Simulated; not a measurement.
# Hf2Ge4, a composed functional: a self-consistent calculation at fixed positions

Program: an electronic-structure code (development build), plane waves with its own PAW datasets. The cell is strained, with displaced atoms. It was generated, and needn't be a real material.

## Input

Lengths are in Å, energies in eV and positions fractional. Keys for the starting density, mixing and convergence are left out.

```yaml
crystal:
  lattice:
    - [3.751281, -0.030022, -0.040604]
    - [1.934671, -7.243915, 0.049785]
    - [0.040225, 0.035313, -3.729086]
  atoms:
    - { symbol: Hf, position: [0.10685, 0.785603, 0.759054] }
    - { symbol: Hf, position: [0.895111, 0.209582, 0.260766] }
    - { symbol: Ge, position: [0.761501, 0.499478, 0.762922] }
    - { symbol: Ge, position: [0.255946, 0.491245, 0.256417] }
    - { symbol: Ge, position: [0.460012, 0.110343, 0.730365] }
    - { symbol: Ge, position: [0.570757, 0.882559, 0.260269] }
kpoints:
  mp_grid: { grid: [3, 2, 3], shift: [0, 0, 0] }
magnetization:
  spin_polarized: false
scf:
  occupations: { method: fermi_dirac }
hamiltonian:
  pseudopotentials: { kind: paw }
  xc: { exchange: pbesol, correlation: pbesol, exx: { coeff: 0.13 } }
basis:
  ecutwfc: 420
```

## Result

The hybrid ran on the mesh above. Its free energy and density were then corrected to a 5×3×5 mesh, by adding the change that a PBEsol run showed between the two meshes.

- Free energy: -48273.1880 eV per cell, -8045.5313 eV per atom (its zero depends on the PAW datasets)
- Valence electrons: 108
- k-points at the start of the run: 10
- Spin: not polarised

Electrons near each atom are the smooth valence density's integral over a sphere (radii in Å: Hf 1.40, Ge 1.40). The spheres may overlap, only waves up to 11 Å⁻¹ are summed, and the values aren't ionic charges.

| Atom | Electrons |
|---|---|
| Hf 1 | 24.12 |
| Hf 2 | 24.14 |
| Ge 3 | 13.23 |
| Ge 4 | 13.23 |
| Ge 5 | 13.35 |
| Ge 6 | 13.33 |

Long-wave Fourier components of the smooth valence density, as its integral over the cell times exp(-iG·r), in electrons:

| h k l | d, Å | Re | Im |
|---|---|---|---|
| 0 1 0 | 7.227 | 4.95 | -0.15 |
| 0 0 1 | 3.728 | -1.81 | -0.08 |
| 1 1 0 | 3.645 | 9.78 | 1.79 |
| 1 0 0 | 3.616 | 10.9 | 1.75 |
| 0 2 0 | 3.614 | -10.3 | 0.33 |
| 0 1 -1 | 3.340 | 21.2 | 2.91 |
| 0 1 1 | 3.287 | -24.8 | 2.35 |
| 1 2 0 | 2.983 | -22.1 | 0.13 |
| 1 -1 0 | 2.936 | -23.2 | 1.39 |
| 1 0 1 | 2.630 | 9.19 | 0.22 |
| 1 1 1 | 2.628 | -6.67 | -0.28 |
| 0 2 -1 | 2.620 | -3.91 | 1.03 |
| 1 1 -1 | 2.585 | 9.21 | -0.07 |
| 0 2 1 | 2.570 | 4.36 | 1.74 |

This state isn't known to be the ground state.
